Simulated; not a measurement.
# Am, r2SCAN: a self-consistent calculation at fixed positions

Program: an electronic-structure code (development build), plane waves with its own PAW datasets. The cell is a known structure type with other elements put in, at an estimated volume. It was generated, and needn't be a real material.

## Input

Lengths are in Å, energies in eV and positions fractional. Keys for the starting density, mixing and convergence are left out.

```yaml
crystal:
  lattice:
    - [-2.086609, 2.086609, 1.71801]
    - [2.086609, -2.086609, 1.71801]
    - [2.086609, 2.086609, -1.71801]
  atoms:
    - { symbol: Am, position: [0.0, 0.0, 0.0] }
kpoints:
  mp_grid: { grid: [7, 7, 6], shift: [0.0, 0.0, 0.5] }
magnetization:
  spin_polarized: false
scf:
  occupations: { method: fermi_dirac, width: 0.0263 }
hamiltonian:
  pseudopotentials: { kind: paw }
  xc: r2scan
basis:
  ecutwfc: 500
```

## Result

- Free energy: -15616.1509 eV per cell, -15616.1509 eV per atom (its zero depends on the PAW datasets)
- Energy extrapolated to zero smearing: -15616.1448 eV per cell
- Valence electrons: 17
- k-points at the start of the run: 147 (the crystal's symmetry wasn't imposed)
- Spin: not polarised

Electrons near each atom are the smooth valence density's integral over a sphere (radii in Å: Am 1.40). The spheres may overlap, only waves up to 11 Å⁻¹ are summed, and the values aren't ionic charges.

| Atom | Electrons |
|---|---|
| Am 1 | 14.41 |

Long-wave Fourier components of the smooth valence density, as the integral over the cell of the density times exp(-iG·r), in electrons:

| h k l | d, Å | Re | Im |
|---|---|---|---|
| 0 0 1 | 2.951 | 8.36 | 0.00 |
| 1 -1 0 | 2.951 | 8.37 | 0.00 |
| 0 1 0 | 2.653 | 7.34 | 0.00 |
| 0 1 -1 | 2.653 | 7.32 | 0.00 |
| 1 0 0 | 2.653 | 7.32 | 0.00 |
| 1 0 -1 | 2.653 | 7.32 | 0.00 |
| 1 -1 1 | 2.087 | 5.09 | 0.00 |
| 1 -1 -1 | 2.087 | 5.07 | 0.00 |
| 1 1 -1 | 1.718 | 3.27 | 0.00 |
| 1 0 -2 | 1.640 | 2.76 | 0.00 |
| 1 -2 0 | 1.640 | 2.81 | 0.00 |
| 2 -1 -1 | 1.640 | 2.82 | 0.00 |
| 0 1 1 | 1.640 | 2.87 | 0.00 |
| 0 1 -2 | 1.640 | 2.86 | 0.00 |

This state isn't known to be the ground state.
